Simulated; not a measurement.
# Cd2Sn2F10, r2SCAN: a self-consistent calculation at fixed positions

Program: an electronic-structure code (development build), plane waves with its own PAW datasets. The cell is a slab in vacuum. It was generated, and needn't be a real material.

## Input

Lengths are in Å, energies in eV and positions fractional. Keys for the starting density, mixing and convergence are left out.

```yaml
crystal:
  lattice:
    - [5.663206, 0.0, 0.0]
    - [0.342458, 5.576358, 0.0]
    - [0.0, 0.0, 22.90993992]
  atoms:
    - { symbol: Cd, position: [0.166296, 0.771507, 0.47350644] }
    - { symbol: Cd, position: [0.504299, 0.513024, 0.61513118] }
    - { symbol: Sn, position: [0.758944, 0.30274, 0.47199594] }
    - { symbol: Sn, position: [0.95641, 0.053181, 0.628982] }
    - { symbol: F, position: [0.969626, 0.511699, 0.47036048] }
    - { symbol: F, position: [0.21729, 0.288616, 0.62041159] }
    - { symbol: F, position: [0.473546, 0.070439, 0.47269946] }
    - { symbol: F, position: [0.742233, 0.779697, 0.60904618] }
    - { symbol: F, position: [0.607638, 0.43929, 0.3950158] }
    - { symbol: F, position: [0.834119, 0.187787, 0.53914266] }
    - { symbol: F, position: [0.916644, 0.071183, 0.42049784] }
    - { symbol: F, position: [0.184149, 0.827857, 0.57544815] }
    - { symbol: F, position: [0.219075, 0.79234, 0.371018] }
    - { symbol: F, position: [0.490074, 0.487838, 0.52365002] }
kpoints:
  mp_grid: { grid: [3, 3, 1], shift: [0.5, 0.0, 0.0] }
magnetization:
  spin_polarized: false
scf:
  occupations: { method: cold, width: 0.2712 }
  lower_state_search: "off"
hamiltonian:
  pseudopotentials: { kind: paw }
  xc: r2scan
efield:
  axis: 3
  dipole_correction: true
  amplitude: -0.174
basis:
  ecutwfc: 500
```

## Result

- Free energy: -36707.3420 eV per cell, -2621.9530 eV per atom (its zero depends on the PAW datasets)
- Energy extrapolated to zero smearing: -36707.3653 eV per cell
- Valence electrons: 138
- k-points at the start of the run: 5
- Spin: not polarised

Electrons near each atom are the smooth valence density's integral over a sphere (radii in Å: Cd 1.40, Sn 1.40, F 0.96). The spheres may overlap, only waves up to 11 Å⁻¹ are summed, and the values aren't ionic charges.

| Atom | Electrons |
|---|---|
| Cd 1 | 18.64 |
| Cd 2 | 18.67 |
| Sn 3 | 13.78 |
| Sn 4 | 12.19 |
| F 5 | 7.00 |
| F 6 | 6.75 |
| F 7 | 6.70 |
| F 8 | 6.76 |
| F 9 | 6.64 |
| F 10 | 6.93 |
| F 11 | 6.72 |
| F 12 | 6.71 |
| F 13 | 6.45 |
| F 14 | 6.75 |

Long-wave Fourier components of the smooth valence density, as its integral over the cell times exp(-iG·r), in electrons:

| h k l | d, Å | Re | Im |
|---|---|---|---|
| 0 0 1 | 22.910 | -118 | 17.2 |
| 0 0 2 | 11.455 | 68.6 | -21.6 |
| 0 0 3 | 7.637 | -15.6 | 9.34 |
| 0 0 4 | 5.728 | -17.0 | 13.4 |
| 1 0 0 | 5.653 | 4.88 | 0.34 |
| 0 1 0 | 5.576 | -8.13 | 2.08 |
| 1 0 1 | 5.488 | -6.87 | -4.51 |
| 1 0 -1 | 5.488 | -3.07 | 3.07 |
| 0 1 1 | 5.418 | 10.5 | -4.43 |
| 0 1 -1 | 5.418 | 3.94 | 1.14 |
| 1 0 2 | 5.069 | 7.23 | 8.90 |
| 1 0 -2 | 5.069 | 3.75 | -6.13 |
| 0 1 2 | 5.014 | -7.96 | 5.38 |
| 0 1 -2 | 5.014 | -1.40 | -4.48 |

This state isn't known to be the ground state.
